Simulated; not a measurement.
# HfSi, a composed functional with spin-orbit coupling: a self-consistent calculation at fixed positions

Program: an electronic-structure code (development build), plane waves with its own PAW datasets. The cell is a known structure type with other elements put in, at an estimated volume. It was generated, and needn't be a real material.

## Input

Lengths are in Å, energies in eV and positions fractional. Keys for the starting density, mixing and convergence are left out.

```yaml
crystal:
  lattice:
    - [0.0, 2.534863, 2.534863]
    - [2.534863, 0.0, 2.534863]
    - [2.534863, 2.534863, 0.0]
  atoms:
    - { symbol: Hf, position: [0.5, 0.5, 0.5] }
    - { symbol: Si, position: [0.0, 0.0, 0.0] }
kpoints:
  mp_grid: { grid: [4, 4, 4], shift: [0, 0, 0] }
magnetization:
  noncollinear: true
  spin_orbit: true
scf:
  occupations: { method: fermi_dirac }
hamiltonian:
  pseudopotentials: { kind: paw_fr }
  xc:
    exchange: pbe
    correlation: pbe
    exx: { coeff: 0.107, omega: 0.244 }
basis:
  ecutwfc: 420
```

## Result

The hybrid ran on the mesh above. Its free energy and density were then corrected to a 6×6×6 mesh, by adding the change that a PBE run showed between the two meshes.

- Free energy: -16369.7167 eV per cell, -8184.8583 eV per atom (its zero depends on the PAW datasets)
- Valence electrons: 30
- k-points at the start of the run: 8
- Spin: spinor wavefunctions, with every site's spin moment under 0.01 μB

Electrons near each atom are the smooth valence density's integral over a sphere (radii in Å: Hf 1.40, Si 1.40). The spheres may overlap, only waves up to 11 Å⁻¹ are summed, and the values aren't ionic charges.

| Atom | Electrons |
|---|---|
| Hf 1 | 24.36 |
| Si 2 | 4.02 |

Long-wave Fourier components of the smooth valence density, as its integral over the cell times exp(-iG·r), in electrons:

| h k l | d, Å | Re | Im |
|---|---|---|---|
| 0 0 1 | 2.927 | -16.0 | 0.00 |
| 0 1 0 | 2.927 | -16.0 | 0.00 |
| 1 0 0 | 2.927 | -16.0 | 0.00 |
| 1 1 1 | 2.927 | -16.0 | 0.00 |
| 0 1 1 | 2.535 | 15.9 | 0.00 |
| 1 0 1 | 2.535 | 15.9 | 0.00 |
| 1 1 0 | 2.535 | 15.9 | 0.00 |
| 0 1 -1 | 1.792 | 10.4 | 0.00 |
| 1 0 -1 | 1.792 | 10.4 | 0.00 |
| 1 1 2 | 1.792 | 10.4 | 0.00 |
| 1 2 1 | 1.792 | 10.4 | 0.00 |
| 1 -1 0 | 1.792 | 10.4 | 0.00 |
| 2 1 1 | 1.792 | 10.4 | 0.00 |
| 0 1 2 | 1.529 | -8.35 | 0.00 |

This state isn't known to be the ground state.
